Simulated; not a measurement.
# Ge6Ta3, a composed functional: a self-consistent calculation at fixed positions

Program: an electronic-structure code (development build), plane waves with its own PAW datasets. The cell is a slab in vacuum. It was generated, and needn't be a real material.

## Input

Lengths are in Å, energies in eV and positions fractional. Keys for the starting density, mixing and convergence are left out.

```yaml
crystal:
  lattice:
    - [4.784347, 0.0, 0.0]
    - [-2.419079, 4.171687, 0.0]
    - [0.0, 0.0, 22.0320795]
  atoms:
    - { symbol: Ge, position: [0.161216, 0.817629, 0.39760068] }
    - { symbol: Ge, position: [0.243743, 0.190891, 0.49549015] }
    - { symbol: Ge, position: [0.161784, 0.320622, 0.6047455] }
    - { symbol: Ge, position: [0.8158, 0.137586, 0.39816697] }
    - { symbol: Ge, position: [0.751856, 0.839257, 0.51014738] }
    - { symbol: Ge, position: [0.833865, 0.687783, 0.61419892] }
    - { symbol: Ta, position: [0.468194, 0.453901, 0.38580108] }
    - { symbol: Ta, position: [0.949064, 0.505876, 0.50721528] }
    - { symbol: Ta, position: [0.463948, 0.973166, 0.59640746] }
kpoints:
  mp_grid: { grid: [4, 4, 1], shift: [0.0, 0.0, 0.0] }
magnetization:
  spin_polarized: false
scf:
  occupations: { method: fermi_dirac }
  lower_state_search: "off"
hamiltonian:
  pseudopotentials: { kind: paw }
  xc: { exchange: r2scan, correlation: pbe }
efield:
  axis: 3
  dipole_correction: true
  amplitude: 0.056
basis:
  ecutwfc: 500
```

## Result

- Free energy: -55633.3820 eV per cell, -6181.4869 eV per atom (its zero depends on the PAW datasets)
- Energy extrapolated to zero smearing: -55633.2901 eV per cell
- Valence electrons: 123
- k-points at the start of the run: 10
- Spin: not polarised

Electrons near each atom are the smooth valence density's integral over a sphere (radii in Å: Ge 1.40, Ta 1.40). The spheres may overlap, only waves up to 11 Å⁻¹ are summed, and the values aren't ionic charges.

| Atom | Electrons |
|---|---|
| Ge 1 | 13.11 |
| Ge 2 | 13.63 |
| Ge 3 | 13.17 |
| Ge 4 | 13.07 |
| Ge 5 | 13.87 |
| Ge 6 | 13.21 |
| Ta 7 | 11.06 |
| Ta 8 | 11.48 |
| Ta 9 | 11.17 |

Long-wave Fourier components of the smooth valence density, as its integral over the cell times exp(-iG·r), in electrons:

| h k l | d, Å | Re | Im |
|---|---|---|---|
| 0 0 1 | 22.032 | -104 | 0.94 |
| 0 0 2 | 11.016 | 58.1 | -1.94 |
| 0 0 3 | 7.344 | -6.79 | 2.88 |
| 0 0 4 | 5.508 | -26.7 | -3.56 |
| 0 0 5 | 4.406 | 31.2 | 4.02 |
| 0 1 0 | 4.172 | 4.31 | 0.37 |
| 1 -1 0 | 4.162 | 13.6 | -0.98 |
| 1 0 0 | 4.139 | 14.1 | 0.00 |
| 0 1 1 | 4.099 | -7.55 | -2.66 |
| 0 1 -1 | 4.099 | -1.51 | 2.93 |
| 1 -1 1 | 4.090 | -12.3 | 4.92 |
| 1 -1 -1 | 4.090 | -12.2 | -3.76 |
| 1 0 1 | 4.068 | -14.1 | 1.94 |
| 1 0 -1 | 4.068 | -11.5 | -2.37 |

This state isn't known to be the ground state.
